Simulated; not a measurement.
# Pd4As8, a composed functional: a self-consistent calculation at fixed positions

Program: an electronic-structure code (development build), plane waves with its own PAW datasets. The cell is a slab in vacuum. It was generated, and needn't be a real material.

## Input

Lengths are in Å, energies in eV and positions fractional. Keys for the starting density, mixing and convergence are left out.

```yaml
crystal:
  lattice:
    - [8.330856, 0.0, 0.0]
    - [-4.29985, -7.198883, 0.0]
    - [0.0, 0.0, 19.78489742]
  atoms:
    - { symbol: Pd, position: [0.834843, 0.171706, 0.49558472] }
    - { symbol: Pd, position: [0.334161, 0.168226, 0.50101528] }
    - { symbol: Pd, position: [0.336481, 0.64925, 0.49590908] }
    - { symbol: Pd, position: [0.823854, 0.662633, 0.4970548] }
    - { symbol: As, position: [0.346227, 0.433707, 0.43182227] }
    - { symbol: As, position: [0.082911, 0.658358, 0.42962063] }
    - { symbol: As, position: [0.66503, 0.329951, 0.52229394] }
    - { symbol: As, position: [0.56622, 0.910384, 0.43361904] }
    - { symbol: As, position: [0.319456, 0.913715, 0.56692209] }
    - { symbol: As, position: [0.574897, 0.675402, 0.57037938] }
    - { symbol: As, position: [0.993345, 0.988855, 0.47455997] }
    - { symbol: As, position: [0.087378, 0.415954, 0.56723251] }
kpoints:
  mp_grid: { grid: [3, 3, 1], shift: [0.5, 0.0, 0.0] }
magnetization:
  spin_polarized: false
scf:
  occupations: { method: gaussian, width: 0.1055 }
  lower_state_search: "off"
hamiltonian:
  pseudopotentials: { kind: paw }
  xc: { exchange: r2scan, correlation: pbe }
efield:
  axis: 3
  dipole_correction: true
basis:
  ecutwfc: 500
```

## Result

- Free energy: -66844.1758 eV per cell, -5570.3480 eV per atom (its zero depends on the PAW datasets)
- Energy extrapolated to zero smearing: -66844.1535 eV per cell
- Valence electrons: 192
- k-points at the start of the run: 5
- Spin: not polarised

Electrons near each atom are the smooth valence density's integral over a sphere (radii in Å: Pd 1.40, As 1.40). The spheres may overlap, only waves up to 11 Å⁻¹ are summed, and the values aren't ionic charges.

| Atom | Electrons |
|---|---|
| Pd 1 | 17.34 |
| Pd 2 | 17.37 |
| Pd 3 | 17.80 |
| Pd 4 | 17.35 |
| As 5 | 13.91 |
| As 6 | 13.71 |
| As 7 | 14.03 |
| As 8 | 13.81 |
| As 9 | 13.70 |
| As 10 | 13.78 |
| As 11 | 13.98 |
| As 12 | 13.78 |

Long-wave Fourier components of the smooth valence density, as the integral over the cell of the density times exp(-iG·r), in electrons:

| h k l | d, Å | Re | Im |
|---|---|---|---|
| 0 0 1 | 19.785 | -181 | -1.48 |
| 0 0 2 | 9.892 | 152 | 2.83 |
| 1 -1 0 | 7.269 | -6.11 | 13.7 |
| 0 1 0 | 7.199 | -10.1 | 13.1 |
| 1 0 0 | 7.152 | -9.10 | -12.9 |
| 1 -1 1 | 6.823 | 6.66 | -13.4 |
| 1 -1 -1 | 6.823 | 3.10 | -9.51 |
| 0 1 1 | 6.765 | 11.0 | -12.5 |
| 0 1 -1 | 6.765 | 6.24 | -8.78 |
| 1 0 1 | 6.726 | 6.65 | 7.72 |
| 1 0 -1 | 6.726 | 9.02 | 13.5 |
| 0 0 3 | 6.595 | -112 | -3.94 |
| 1 -1 2 | 5.858 | -5.13 | 9.46 |
| 1 -1 -2 | 5.858 | 2.07 | 1.45 |

This state isn't known to be the ground state.
